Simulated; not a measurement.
# Os3Tb3Ga9, PBE: a self-consistent calculation at fixed positions

Program: an electronic-structure code (development build), plane waves with its own PAW datasets. The cell is a slab in vacuum. It was generated, and needn't be a real material.

## Input

Lengths are in Å, energies in eV and positions fractional. Keys for the starting density, mixing and convergence are left out.

```yaml
crystal:
  lattice:
    - [6.598942, 0.0, 0.0]
    - [-0.183568, -6.279027, 0.0]
    - [0.0, 0.0, 17.50185]
  atoms:
    - { symbol: Os, position: [0.532178, 0.997879, 0.244553] }
    - { symbol: Os, position: [0.066295, 0.54035, 0.238788] }
    - { symbol: Os, position: [0.489345, 0.470163, 0.055601] }
    - { symbol: Tb, position: [0.029379, 0.518256, 0.051144] }
    - { symbol: Tb, position: [0.493144, 0.97637, 0.049392] }
    - { symbol: Tb, position: [0.031983, 0.009846, 0.231252] }
    - { symbol: Ga, position: [0.019547, 0.01525, 0.052322] }
    - { symbol: Ga, position: [0.310937, 0.329496, 0.166468] }
    - { symbol: Ga, position: [0.303855, 0.702095, 0.155847] }
    - { symbol: Ga, position: [0.713527, 0.71675, 0.145135] }
    - { symbol: Ga, position: [0.747217, 0.318326, 0.169622] }
    - { symbol: Ga, position: [0.740358, 0.262553, 0.306873] }
    - { symbol: Ga, position: [0.756175, 0.721586, 0.313455] }
    - { symbol: Ga, position: [0.342751, 0.710294, 0.313746] }
    - { symbol: Ga, position: [0.317973, 0.30545, 0.314372] }
kpoints:
  mp_grid: { grid: [3, 3, 1], shift: [0.0, 0.5, 0.0] }
magnetization:
  spin_polarized: false
scf:
  occupations: { method: fermi_dirac }
  lower_state_search: "off"
hamiltonian:
  pseudopotentials: { kind: paw }
  xc: pbe
basis:
  ecutwfc: 420
```

## Result

- Free energy: -98014.4533 eV per cell, -6534.2969 eV per atom (its zero depends on the PAW datasets)
- Energy extrapolated to zero smearing: -98013.1478 eV per cell
- Valence electrons: 222
- k-points at the start of the run: 5
- Spin: not polarised

Electrons near each atom are the smooth valence density's integral over a sphere (radii in Å: Os 1.40, Tb 1.40, Ga 1.40). The spheres may overlap, only waves up to 11 Å⁻¹ are summed, and the values aren't ionic charges.

| Atom | Electrons |
|---|---|
| Os 1 | 14.83 |
| Os 2 | 14.98 |
| Os 3 | 14.74 |
| Tb 4 | 16.89 |
| Tb 5 | 16.86 |
| Tb 6 | 16.98 |
| Ga 7 | 11.78 |
| Ga 8 | 12.50 |
| Ga 9 | 12.60 |
| Ga 10 | 12.19 |
| Ga 11 | 12.18 |
| Ga 12 | 12.14 |
| Ga 13 | 11.92 |
| Ga 14 | 12.20 |
| Ga 15 | 12.06 |

Long-wave Fourier components of the smooth valence density, as its integral over the cell times exp(-iG·r), in electrons:

| h k l | d, Å | Re | Im |
|---|---|---|---|
| 0 0 1 | 17.502 | 74.3 | -162 |
| 0 0 2 | 8.751 | -52.7 | -55.2 |
| 1 0 0 | 6.596 | -10.0 | -8.29 |
| 0 1 0 | 6.279 | -11.5 | 5.15 |
| 1 0 1 | 6.172 | -6.03 | -0.43 |
| 1 0 -1 | 6.172 | 2.85 | -11.8 |
| 0 1 1 | 5.910 | -2.12 | 10.5 |
| 0 1 -1 | 5.910 | -7.89 | -4.09 |
| 0 0 3 | 5.834 | 19.5 | 5.81 |
| 1 0 2 | 5.267 | -8.51 | -2.35 |
| 1 0 -2 | 5.267 | 1.23 | -0.07 |
| 0 1 2 | 5.102 | 0.26 | 8.19 |
| 0 1 -2 | 5.102 | -6.03 | -4.14 |
| 1 -1 0 | 4.616 | -9.53 | 10.1 |

This state isn't known to be the ground state.
